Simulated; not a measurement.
# Zn6TlRb3, PBE: a self-consistent calculation at fixed positions

Program: an electronic-structure code (development build), plane waves with its own PAW datasets. The cell is a known structure type with other elements put in, at an estimated volume. It was generated, and needn't be a real material.

## Input

Lengths are in Å, energies in eV and positions fractional. Keys for the starting density, mixing and convergence are left out.

```yaml
crystal:
  lattice:
    - [0.0, 6.932026, 0.0]
    - [6.932026, 0.0, 0.0]
    - [3.466013, 3.466013, -4.920819]
  atoms:
    - { symbol: Zn, position: [0.0, 0.29, 0.0] }
    - { symbol: Zn, position: [0.29, 0.0, 0.0] }
    - { symbol: Zn, position: [0.0, 0.71, 0.0] }
    - { symbol: Zn, position: [0.71, 0.0, 0.0] }
    - { symbol: Tl, position: [0.0, 0.0, 0.0] }
    - { symbol: Zn, position: [0.21, 0.21, 0.58] }
    - { symbol: Zn, position: [0.79, 0.79, 0.42] }
    - { symbol: Rb, position: [0.5, 0.5, 0.0] }
    - { symbol: Rb, position: [0.75, 0.25, 0.5] }
    - { symbol: Rb, position: [0.25, 0.75, 0.5] }
kpoints:
  mp_grid: { grid: [3, 3, 4], shift: [0.5, 0.5, 0.5] }
magnetization:
  spin_polarized: false
scf:
  occupations: { method: gaussian, width: 0.01 }
  lower_state_search: "off"
hamiltonian:
  pseudopotentials: { kind: paw }
  xc: pbe
basis:
  ecutwfc: 420
```

## Result

- Free energy: -41137.8104 eV per cell, -4113.7810 eV per atom (its zero depends on the PAW datasets)
- Energy extrapolated to zero smearing: -41137.8100 eV per cell
- Valence electrons: 112
- k-points at the start of the run: 12
- Spin: not polarised

Electrons near each atom are the smooth valence density's integral over a sphere (radii in Å: Zn 1.40, Tl 1.40, Rb 1.40). The spheres may overlap, only waves up to 11 Å⁻¹ are summed, and the values aren't ionic charges.

| Atom | Electrons |
|---|---|
| Zn 1 | 11.85 |
| Zn 2 | 11.85 |
| Zn 3 | 11.85 |
| Zn 4 | 11.85 |
| Tl 5 | 13.63 |
| Zn 6 | 11.70 |
| Zn 7 | 11.70 |
| Rb 8 | 7.55 |
| Rb 9 | 7.56 |
| Rb 10 | 7.56 |

Long-wave Fourier components of the smooth valence density, as its integral over the cell times exp(-iG·r), in electrons:

| h k l | d, Å | Re | Im |
|---|---|---|---|
| 0 1 0 | 5.667 | 24.9 | 0.00 |
| 0 1 1 | 5.667 | 24.9 | 0.00 |
| 1 0 0 | 5.667 | 24.9 | 0.00 |
| 1 0 1 | 5.667 | 24.9 | 0.00 |
| 0 0 1 | 4.921 | 26.8 | 0.00 |
| 1 1 1 | 4.902 | 13.8 | 0.00 |
| 1 -1 0 | 4.902 | 13.8 | 0.00 |
| 1 1 0 | 3.473 | -2.45 | 0.00 |
| 1 1 2 | 3.473 | -2.46 | 0.00 |
| 1 -1 1 | 3.473 | -2.48 | 0.00 |
| 1 -1 -1 | 3.473 | -2.48 | 0.00 |
| 0 2 1 | 3.466 | 43.0 | 0.00 |
| 2 0 1 | 3.466 | 43.0 | 0.00 |
| 0 1 2 | 2.965 | 3.84 | 0.00 |

This state isn't known to be the ground state.
